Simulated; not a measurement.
# Pb2Br2Te2, a composed functional: a self-consistent calculation at fixed positions

Program: an electronic-structure code (development build), plane waves with its own PAW datasets. The cell is a known structure type with other elements put in, at an estimated volume. It was generated, and needn't be a real material.

## Input

Lengths are in Å, energies in eV and positions fractional. Keys for the starting density, mixing and convergence are left out.

```yaml
crystal:
  lattice:
    - [4.526382, 0.0, 0.0]
    - [0.0, 4.526382, 0.0]
    - [0.0, 0.0, 8.218957]
  atoms:
    - { symbol: Pb, position: [0.0, 0.5, 0.195] }
    - { symbol: Pb, position: [0.5, 0.0, 0.805] }
    - { symbol: Br, position: [0.0, 0.5, 0.65] }
    - { symbol: Br, position: [0.5, 0.0, 0.35] }
    - { symbol: Te, position: [0.5, 0.5, 0.0] }
    - { symbol: Te, position: [0.0, 0.0, 0.0] }
kpoints:
  mp_grid: { grid: [3, 3, 1], shift: [0, 0, 0] }
magnetization:
  spin_polarized: false
scf:
  occupations: { method: methfessel_paxton, width: 0.0357 }
hamiltonian:
  pseudopotentials: { kind: paw }
  xc: { exchange: pbe, correlation: pbe, exx: { coeff: 0.201 } }
basis:
  ecutwfc: 420
```

## Result

The hybrid ran on the mesh above. Its free energy and density were then corrected to a 4×4×3 mesh, by adding the change that a PBE run showed between the two meshes.

- Free energy: -43346.8469 eV per cell, -7224.4745 eV per atom (its zero depends on the PAW datasets)
- Valence electrons: 74
- k-points at the start of the run: 3
- Spin: not polarised

Electrons near each atom are the smooth valence density's integral over a sphere (radii in Å: Pb 1.40, Br 1.40, Te 1.40). The spheres may overlap, only waves up to 11 Å⁻¹ are summed, and the values aren't ionic charges.

| Atom | Electrons |
|---|---|
| Pb 1 | 12.13 |
| Pb 2 | 12.13 |
| Br 3 | 6.03 |
| Br 4 | 6.03 |
| Te 5 | 14.33 |
| Te 6 | 14.33 |

Long-wave Fourier components of the smooth valence density, as its integral over the cell times exp(-iG·r), in electrons:

| h k l | d, Å | Re | Im |
|---|---|---|---|
| 0 0 1 | 8.219 | 30.3 | 0.00 |
| 0 0 2 | 4.109 | 5.75 | 0.00 |
| 0 1 1 | 3.965 | 0.00 | 10.7 |
| 0 1 -1 | 3.965 | 0.00 | -10.7 |
| 1 0 1 | 3.965 | 0.00 | -10.7 |
| 1 0 -1 | 3.965 | 0.00 | 10.7 |
| 1 1 0 | 3.201 | -2.47 | 0.00 |
| 1 -1 0 | 3.201 | -2.47 | 0.00 |
| 0 1 2 | 3.043 | 0.00 | 15.3 |
| 0 1 -2 | 3.043 | 0.00 | -15.3 |
| 1 0 2 | 3.043 | 0.00 | -15.3 |
| 1 0 -2 | 3.043 | 0.00 | 15.3 |
| 1 1 1 | 2.982 | 16.9 | 0.00 |
| 1 1 -1 | 2.982 | 16.9 | 0.00 |

This state isn't known to be the ground state.
